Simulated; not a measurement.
# O2Se6P2, r2SCAN: a self-consistent calculation at fixed positions

Program: an electronic-structure code (development build), plane waves with its own PAW datasets. The cell is a known structure type with other elements put in, at an estimated volume. It was generated, and needn't be a real material.

## Input

Lengths are in Å, energies in eV and positions fractional. Keys for the starting density, mixing and convergence are left out.

```yaml
crystal:
  lattice:
    - [6.292827, 0.0, 0.0]
    - [-3.146414, 5.449751, 0.0]
    - [0.0, -3.633164, 6.614475]
  atoms:
    - { symbol: O, position: [0.16788, 0.33576, 0.50364] }
    - { symbol: O, position: [0.83212, 0.66424, 0.49636] }
    - { symbol: Se, position: [0.41104, 0.15724, 0.24522] }
    - { symbol: Se, position: [0.08798, 0.49902, 0.24522] }
    - { symbol: Se, position: [0.7462, 0.83418, 0.24522] }
    - { symbol: Se, position: [0.58896, 0.84276, 0.75478] }
    - { symbol: Se, position: [0.91202, 0.50098, 0.75478] }
    - { symbol: Se, position: [0.2538, 0.16582, 0.75478] }
    - { symbol: P, position: [0.44516, 0.89032, 0.33548] }
    - { symbol: P, position: [0.55484, 0.10968, 0.66452] }
kpoints:
  mp_grid: { grid: [4, 4, 3], shift: [0.0, 0.0, 0.5] }
magnetization:
  spin_polarized: false
scf:
  occupations: { method: fermi_dirac }
  lower_state_search: "off"
hamiltonian:
  pseudopotentials: { kind: paw }
  xc: r2scan
basis:
  ecutwfc: 500
```

## Result

- Free energy: -35512.9766 eV per cell, -3551.2977 eV per atom (its zero depends on the PAW datasets)
- Energy extrapolated to zero smearing: -35512.8242 eV per cell
- Valence electrons: 118
- k-points at the start of the run: 26
- Spin: not polarised

Electrons near each atom are the smooth valence density's integral over a sphere (radii in Å: O 0.95, Se 1.40, P 1.39). The spheres may overlap, only waves up to 11 Å⁻¹ are summed, and the values aren't ionic charges.

| Atom | Electrons |
|---|---|
| O 1 | 5.23 |
| O 2 | 5.23 |
| Se 3 | 14.89 |
| Se 4 | 14.89 |
| Se 5 | 14.89 |
| Se 6 | 14.89 |
| Se 7 | 14.89 |
| Se 8 | 14.89 |
| P 9 | 5.31 |
| P 10 | 5.31 |

Long-wave Fourier components of the smooth valence density, as its integral over the cell times exp(-iG·r), in electrons:

| h k l | d, Å | Re | Im |
|---|---|---|---|
| 0 0 1 | 6.614 | -12.8 | 0.00 |
| 1 0 0 | 5.255 | -1.66 | 0.00 |
| 1 -1 0 | 5.255 | -1.66 | 0.00 |
| 0 1 -1 | 5.255 | -1.66 | 0.00 |
| 0 1 0 | 4.777 | 0.90 | 0.00 |
| 1 0 -1 | 4.777 | 0.90 | 0.00 |
| 1 -1 1 | 4.777 | 0.90 | 0.00 |
| 0 1 -2 | 3.668 | -5.13 | 0.00 |
| 1 0 1 | 3.668 | -5.13 | 0.00 |
| 1 -1 -1 | 3.668 | -5.13 | 0.00 |
| 0 0 2 | 3.307 | -61.1 | 0.00 |
| 1 -1 2 | 3.208 | 6.05 | 0.00 |
| 0 1 1 | 3.208 | 6.05 | 0.00 |
| 1 0 -2 | 3.208 | 6.05 | 0.00 |

This state isn't known to be the ground state.
